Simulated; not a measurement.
# Se4Gd2Te2, r2SCAN +U: a self-consistent calculation at fixed positions

Program: an electronic-structure code (development build), plane waves with its own PAW datasets. The cell is disordered. It was generated, and needn't be a real material.

## Input

Lengths are in Å, energies in eV and positions fractional. Keys for the starting density, mixing and convergence are left out.

```yaml
crystal:
  lattice:
    - [6.20297, 0.228771, 1.037446]
    - [-0.740654, 6.334793, -0.532131]
    - [0.281918, -0.787931, 6.710296]
  atoms:
    - { symbol: Se, position: [0.952132, 0.468892, 0.791711] }
    - { symbol: Se, position: [0.614654, 0.804956, 0.990878] }
    - { symbol: Se, position: [0.857576, 0.200731, 0.094665] }
    - { symbol: Se, position: [0.191177, 0.712547, 0.240254] }
    - { symbol: Gd, position: [0.738838, 0.979909, 0.53906], spin: 7.0 }
    - { symbol: Gd, position: [0.305434, 0.24552, 0.345855], spin: 7.0 }
    - { symbol: Te, position: [0.391461, 0.382237, 0.853935] }
    - { symbol: Te, position: [0.194595, 0.914181, 0.814765] }
kpoints:
  mp_grid: { grid: [3, 3, 3], shift: [0.5, 0.0, 0.0] }
magnetization:
  spin_polarized: true
  magnetic_field: -38.64
scf:
  occupations: { method: fermi_dirac }
hamiltonian:
  pseudopotentials: { kind: paw }
  xc: r2scan
  hubbard:
    projectors: all-electron-ortho-atomic
    sites: [{ species: Gd, l: f, u_eff: 4.09 }]
basis:
  ecutwfc: 500
```

## Result

- Free energy: -54596.0264 eV per cell, -6824.5033 eV per atom (its zero depends on the PAW datasets)
- Energy extrapolated to zero smearing: -54595.9245 eV per cell
- Valence electrons: 132
- k-points at the start of the run: 14
- Spin: collinear
- Total spin moment of the cell: about -14.5 μB

Electrons near each atom are the smooth valence density's integral over a sphere (radii in Å: Se 1.40, Gd 1.40, Te 1.40). The spheres may overlap, only waves up to 11 Å⁻¹ are summed, and the values aren't ionic charges. The spin moments are the program's own, from other spheres that don't overlap.

| Atom | Electrons | Spin moment, μB |
|---|---|---|
| Se 1 | 14.75 | 0.06 |
| Se 2 | 14.76 | 0.03 |
| Se 3 | 14.77 | 0.11 |
| Se 4 | 14.83 | 0.09 |
| Gd 5 | 15.39 | -7.31 |
| Gd 6 | 15.39 | -7.27 |
| Te 7 | 13.97 | 0.07 |
| Te 8 | 13.93 | 0.08 |

Long-wave Fourier components of the smooth valence density, as its integral over the cell times exp(-iG·r), in electrons:

| h k l | d, Å | Re | Im |
|---|---|---|---|
| 0 0 1 | 6.506 | 21.7 | 7.19 |
| 0 1 0 | 6.258 | 8.92 | -4.37 |
| 1 0 0 | 6.157 | 5.08 | -9.27 |
| 0 1 -1 | 5.008 | -7.44 | 12.0 |
| 1 0 1 | 4.957 | -8.15 | 4.49 |
| 1 -1 0 | 4.511 | -5.99 | 15.7 |
| 1 -1 1 | 4.296 | 2.78 | 8.05 |
| 1 1 0 | 4.276 | -3.70 | 11.4 |
| 0 1 1 | 4.137 | -12.5 | -0.51 |
| 1 0 -1 | 4.106 | 7.25 | 0.92 |
| 1 1 1 | 3.574 | 17.7 | -29.5 |
| 1 1 -1 | 3.573 | 0.97 | -10.3 |
| 1 -1 -1 | 3.308 | -13.5 | 3.35 |
| 0 0 2 | 3.253 | -9.57 | 16.7 |

This state isn't known to be the ground state.
